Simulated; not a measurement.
# Lu4Si4Al2, BLYP: a self-consistent calculation at fixed positions

Program: an electronic-structure code (development build), plane waves with its own PAW datasets. The cell is a crystal's, with a point defect. It was generated, and needn't be a real material.

## Input

Lengths are in Å, energies in eV and positions fractional. Keys for the starting density, mixing and convergence are left out.

```yaml
crystal:
  lattice:
    - [-0.151535, 5.664009, 3.957502]
    - [4.225025, -2.927976, 1.955189]
    - [4.252209, 2.835558, -2.143155]
  atoms:
    - { symbol: Lu, position: [0.264795, 0.974675, 0.455489] }
    - { symbol: Lu, position: [0.764699, 0.457015, 0.943] }
    - { symbol: Si, position: [0.258912, 0.545278, 0.05472] }
    - { symbol: Lu, position: [0.770465, 0.042596, 0.542915] }
    - { symbol: Si, position: [0.394007, 0.094486, 0.900174] }
    - { symbol: Si, position: [0.886242, 0.617867, 0.40564] }
    - { symbol: Lu, position: [0.115635, 0.398571, 0.61732] }
    - { symbol: Si, position: [0.614475, 0.88859, 0.106747] }
    - { symbol: Al, position: [0.995268, 0.990235, 0.030235] }
    - { symbol: Al, position: [0.485356, 0.480767, 0.504982] }
kpoints:
  mp_grid: { grid: [3, 4, 4], shift: [0.5, 0.5, 0.0] }
magnetization:
  spin_polarized: false
scf:
  occupations: { method: fermi_dirac }
  lower_state_search: "off"
hamiltonian:
  pseudopotentials: { kind: paw }
  xc: blyp
basis:
  ecutwfc: 420
```

## Result

- Free energy: -62661.6391 eV per cell, -6266.1639 eV per atom (its zero depends on the PAW datasets)
- Energy extrapolated to zero smearing: -62661.5491 eV per cell
- Valence electrons: 122
- k-points at the start of the run: 24
- Spin: not polarised

Electrons near each atom are the smooth valence density's integral over a sphere (radii in Å: Lu 1.40, Si 1.40, Al 1.40). The spheres may overlap, only waves up to 11 Å⁻¹ are summed, and the values aren't ionic charges.

| Atom | Electrons |
|---|---|
| Lu 1 | 23.01 |
| Lu 2 | 22.98 |
| Si 3 | 3.00 |
| Lu 4 | 23.01 |
| Si 5 | 3.49 |
| Si 6 | 3.62 |
| Lu 7 | 23.50 |
| Si 8 | 3.46 |
| Al 9 | 2.28 |
| Al 10 | 2.31 |

Long-wave Fourier components of the smooth valence density, as its integral over the cell times exp(-iG·r), in electrons:

| h k l | d, Å | Re | Im |
|---|---|---|---|
| 1 0 0 | 6.502 | 17.3 | 6.33 |
| 0 0 1 | 5.297 | -33.1 | 19.2 |
| 0 1 0 | 5.175 | 3.66 | -18.3 |
| 1 -1 0 | 4.786 | -18.7 | 1.36 |
| 1 0 1 | 4.686 | -19.3 | 37.7 |
| 0 1 1 | 4.235 | -24.3 | -11.1 |
| 1 0 -1 | 3.699 | -4.05 | 14.4 |
| 1 -1 -1 | 3.631 | 17.6 | -23.4 |
| 1 1 0 | 3.573 | -9.66 | -16.4 |
| 1 -1 1 | 3.476 | -11.8 | -31.9 |
| 1 1 1 | 3.471 | 4.34 | -25.0 |
| 0 1 -1 | 3.330 | -49.5 | 20.5 |
| 2 0 0 | 3.251 | -49.8 | -4.88 |
| 2 -1 0 | 3.206 | -8.83 | 12.7 |

This state isn't known to be the ground state.
